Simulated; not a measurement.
# ON2H6, BLYP: a self-consistent calculation at fixed positions

Program: an electronic-structure code (development build), plane waves with its own PAW datasets. The system is an isolated atom, molecule or cluster in a periodic box.

## Input

Lengths are in Å, energies in eV and positions fractional. Keys for the starting density, mixing and convergence are left out.

```yaml
crystal:
  lattice:
    - [11.937033, 0.0, 0.0]
    - [0.0, 11.937033, 0.0]
    - [0.0, 0.0, 11.937033]
  atoms:
    - { symbol: O, position: [0.5, 0.5, 0.5] }
    - { symbol: "N", position: [0.5, 0.5, 0.605636775] }
    - { symbol: H, position: [0.5, 0.579719249, 0.636398187] }
    - { symbol: H, position: [0.430961105, 0.460140375, 0.636398187] }
    - { symbol: H, position: [0.569038895, 0.460140375, 0.636398187] }
    - { symbol: "N", position: [0.5, 0.5, 0.394363225] }
    - { symbol: H, position: [0.5, 0.579719249, 0.363601813] }
    - { symbol: H, position: [0.569038895, 0.460140375, 0.363601813] }
    - { symbol: H, position: [0.430961105, 0.460140375, 0.363601813] }
kpoints:
  mp_grid: { grid: [1, 1, 1], shift: [0.0, 0.0, 0.0] }
magnetization:
  spin_polarized: false
scf:
  occupations: { method: fermi_dirac }
  lower_state_search: "off"
hamiltonian:
  pseudopotentials: { kind: paw }
  xc: blyp
basis:
  ecutwfc: 420
```

## Result

- Free energy: -1424.7616 eV per cell, -158.3068 eV per atom (its zero depends on the PAW datasets)
- Energy extrapolated to zero smearing: -1424.7587 eV per cell
- Valence electrons: 22
- k-points at the start of the run: 1
- Spin: not polarised

Electrons near each atom are the smooth valence density's integral over a sphere (radii in Å: O 0.95, N 1.02, H 0.66). The spheres may overlap, only waves up to 11 Å⁻¹ are summed, and the values aren't ionic charges.

| Atom | Electrons |
|---|---|
| O 1 | 6.53 |
| N 2 | 6.09 |
| H 3 | 0.96 |
| H 4 | 0.96 |
| H 5 | 0.96 |
| N 6 | 6.09 |
| H 7 | 0.96 |
| H 8 | 0.96 |
| H 9 | 0.96 |

Long-wave Fourier components of the smooth valence density, as its integral over the cell times exp(-iG·r), in electrons:

| h k l | d, Å | Re | Im |
|---|---|---|---|
| 0 0 1 | 11.937 | -17.1 | 0.00 |
| 0 1 0 | 11.937 | -20.8 | -0.03 |
| 1 0 0 | 11.937 | -20.8 | 0.00 |
| 0 1 1 | 8.441 | 16.4 | 0.02 |
| 0 1 -1 | 8.441 | 16.4 | 0.02 |
| 1 0 1 | 8.441 | 16.4 | 0.00 |
| 1 0 -1 | 8.441 | 16.4 | 0.00 |
| 1 1 0 | 8.441 | 19.8 | -0.05 |
| 1 -1 0 | 8.441 | 19.8 | 0.05 |
| 1 1 1 | 6.892 | -15.7 | 0.03 |
| 1 1 -1 | 6.892 | -15.7 | 0.03 |
| 1 -1 1 | 6.892 | -15.7 | -0.03 |
| 1 -1 -1 | 6.892 | -15.7 | -0.03 |
| 0 0 2 | 5.968 | 6.93 | 0.00 |

This state isn't known to be the ground state.
